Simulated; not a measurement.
# O4CaSiLi2, a composed functional: a self-consistent calculation at fixed positions

Program: an electronic-structure code (development build), plane waves with its own PAW datasets. The cell is a known structure type with other elements put in, then strained and with its atoms displaced. It was generated, and needn't be a real material.

## Input

Lengths are in Å, energies in eV and positions fractional. Keys for the starting density, mixing and convergence are left out.

```yaml
crystal:
  lattice:
    - [-2.529566, 2.409781, 3.366073]
    - [2.345101, -2.449219, 3.25302]
    - [2.623271, 2.542924, -3.396816]
  atoms:
    - { symbol: O, position: [0.347403, 0.319104, 0.365713] }
    - { symbol: O, position: [0.655444, 0.073088, 0.055944] }
    - { symbol: O, position: [0.958456, 0.958771, 0.644099] }
    - { symbol: O, position: [0.08624, 0.714014, 0.0231] }
    - { symbol: Ca, position: [0.48303, 0.520737, 0.978663] }
    - { symbol: Si, position: [0.950907, 0.990863, 0.981309] }
    - { symbol: Li, position: [0.737953, 0.229618, 0.523504] }
    - { symbol: Li, position: [0.192169, 0.721792, 0.458793] }
kpoints:
  mp_grid: { grid: [5, 5, 5], shift: [0.0, 0.0, 0.0] }
magnetization:
  spin_polarized: false
scf:
  occupations: { method: methfessel_paxton, width: 0.2957 }
  lower_state_search: "off"
hamiltonian:
  pseudopotentials: { kind: paw }
  xc: { exchange: { slater: 0.42, rpw86: 0.58 }, correlation: pbe }
basis:
  ecutwfc: 420
```

## Result

- Free energy: -5091.3593 eV per cell, -636.4199 eV per atom (its zero depends on the PAW datasets)
- Energy extrapolated to zero smearing: -5091.3593 eV per cell
- Valence electrons: 44
- k-points at the start of the run: 63
- Spin: not polarised

Electrons near each atom are the smooth valence density's integral over a sphere (radii in Å: O 0.95, Ca 1.40, Si 1.40, Li 1.40). The spheres may overlap, only waves up to 11 Å⁻¹ are summed, and the values aren't ionic charges.

| Atom | Electrons |
|---|---|
| O 1 | 5.76 |
| O 2 | 5.77 |
| O 3 | 5.83 |
| O 4 | 5.91 |
| Ca 5 | 8.58 |
| Si 6 | 7.18 |
| Li 7 | 4.33 |
| Li 8 | 3.66 |

Long-wave Fourier components of the smooth valence density, as the integral over the cell of the density times exp(-iG·r), in electrons:

| h k l | d, Å | Re | Im |
|---|---|---|---|
| 1 0 -1 | 4.079 | -1.17 | -2.69 |
| 0 1 -1 | 3.982 | 0.58 | 2.69 |
| 1 0 0 | 3.942 | -1.00 | -1.43 |
| 0 1 0 | 3.864 | 1.09 | 0.32 |
| 0 0 1 | 3.571 | 6.93 | -1.49 |
| 1 -1 0 | 3.440 | 5.48 | -0.46 |
| 1 1 -1 | 3.305 | -0.30 | -2.27 |
| 1 1 -2 | 2.486 | 6.26 | 10.7 |
| 1 -1 -1 | 2.480 | -2.09 | -1.75 |
| 1 -1 1 | 2.475 | -3.09 | 3.45 |
| 2 0 -1 | 2.422 | 7.94 | -12.4 |
| 1 1 0 | 2.369 | 10.0 | 13.7 |
| 0 2 -1 | 2.346 | 6.60 | -12.3 |
| 1 0 -2 | 2.168 | -8.71 | 5.91 |

This state isn't known to be the ground state.
